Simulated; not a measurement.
# P4Ir8, a composed functional: a self-consistent calculation at fixed positions

Program: an electronic-structure code (development build), plane waves with its own PAW datasets. The cell is strained, with displaced atoms. It was generated, and needn't be a real material.

## Input

Lengths are in Å, energies in eV and positions fractional. Keys for the starting density, mixing and convergence are left out.

```yaml
crystal:
  lattice:
    - [-2.958241, 2.813108, 5.401049]
    - [2.728224, -2.801551, 5.280262]
    - [2.977485, 2.941582, -0.054615]
  atoms:
    - { symbol: P, position: [0.009321, 0.003443, 0.984778] }
    - { symbol: P, position: [0.000211, 0.486155, 0.523328] }
    - { symbol: P, position: [0.490297, 0.991994, 0.481412] }
    - { symbol: P, position: [0.501369, 0.507715, 0.99559] }
    - { symbol: Ir, position: [0.124708, 0.11573, 0.516817] }
    - { symbol: Ir, position: [0.13569, 0.624237, 0.010582] }
    - { symbol: Ir, position: [0.619714, 0.122859, 0.001721] }
    - { symbol: Ir, position: [0.639046, 0.612689, 0.503899] }
    - { symbol: Ir, position: [0.388673, 0.379877, 0.489505] }
    - { symbol: Ir, position: [0.371144, 0.874123, 0.019947] }
    - { symbol: Ir, position: [0.85193, 0.381822, 0.99412] }
    - { symbol: Ir, position: [0.874481, 0.859739, 0.511591] }
kpoints:
  mp_grid: { grid: [3, 3, 4], shift: [0.5, 0.0, 0.0] }
magnetization:
  spin_polarized: false
scf:
  occupations: { method: fermi_dirac }
  lower_state_search: "off"
hamiltonian:
  pseudopotentials: { kind: paw }
  xc: { exchange: b88, correlation: pbe }
basis:
  ecutwfc: 420
```

## Result

- Free energy: -98836.2665 eV per cell, -8236.3555 eV per atom (its zero depends on the PAW datasets)
- Energy extrapolated to zero smearing: -98836.1797 eV per cell
- Valence electrons: 156
- k-points at the start of the run: 19
- Spin: not polarised

Electrons near each atom are the smooth valence density's integral over a sphere (radii in Å: P 1.39, Ir 1.40). The spheres may overlap, only waves up to 11 Å⁻¹ are summed, and the values aren't ionic charges.

| Atom | Electrons |
|---|---|
| P 1 | 5.47 |
| P 2 | 5.47 |
| P 3 | 5.48 |
| P 4 | 5.76 |
| Ir 5 | 16.27 |
| Ir 6 | 16.21 |
| Ir 7 | 16.17 |
| Ir 8 | 16.38 |
| Ir 9 | 16.20 |
| Ir 10 | 16.40 |
| Ir 11 | 16.30 |
| Ir 12 | 16.18 |

Long-wave Fourier components of the smooth valence density, as its integral over the cell times exp(-iG·r), in electrons:

| h k l | d, Å | Re | Im |
|---|---|---|---|
| 1 0 0 | 6.492 | -2.39 | 1.59 |
| 0 1 0 | 6.303 | -1.97 | 1.66 |
| 1 1 0 | 5.337 | 3.05 | -1.21 |
| 0 0 1 | 4.184 | 0.04 | 0.09 |
| 1 -1 0 | 3.994 | 0.01 | -6.30 |
| 1 0 -1 | 3.559 | 0.43 | -4.81 |
| 0 1 -1 | 3.497 | -0.39 | -0.76 |
| 1 0 1 | 3.476 | -4.17 | 2.15 |
| 0 1 1 | 3.475 | 2.12 | 0.12 |
| 1 1 -1 | 3.337 | 8.01 | 0.27 |
| 2 1 0 | 3.288 | 1.54 | -3.40 |
| 1 1 1 | 3.250 | 10.0 | 0.36 |
| 2 0 0 | 3.246 | 3.54 | -0.36 |
| 1 2 0 | 3.214 | -3.15 | -2.25 |

This state isn't known to be the ground state.
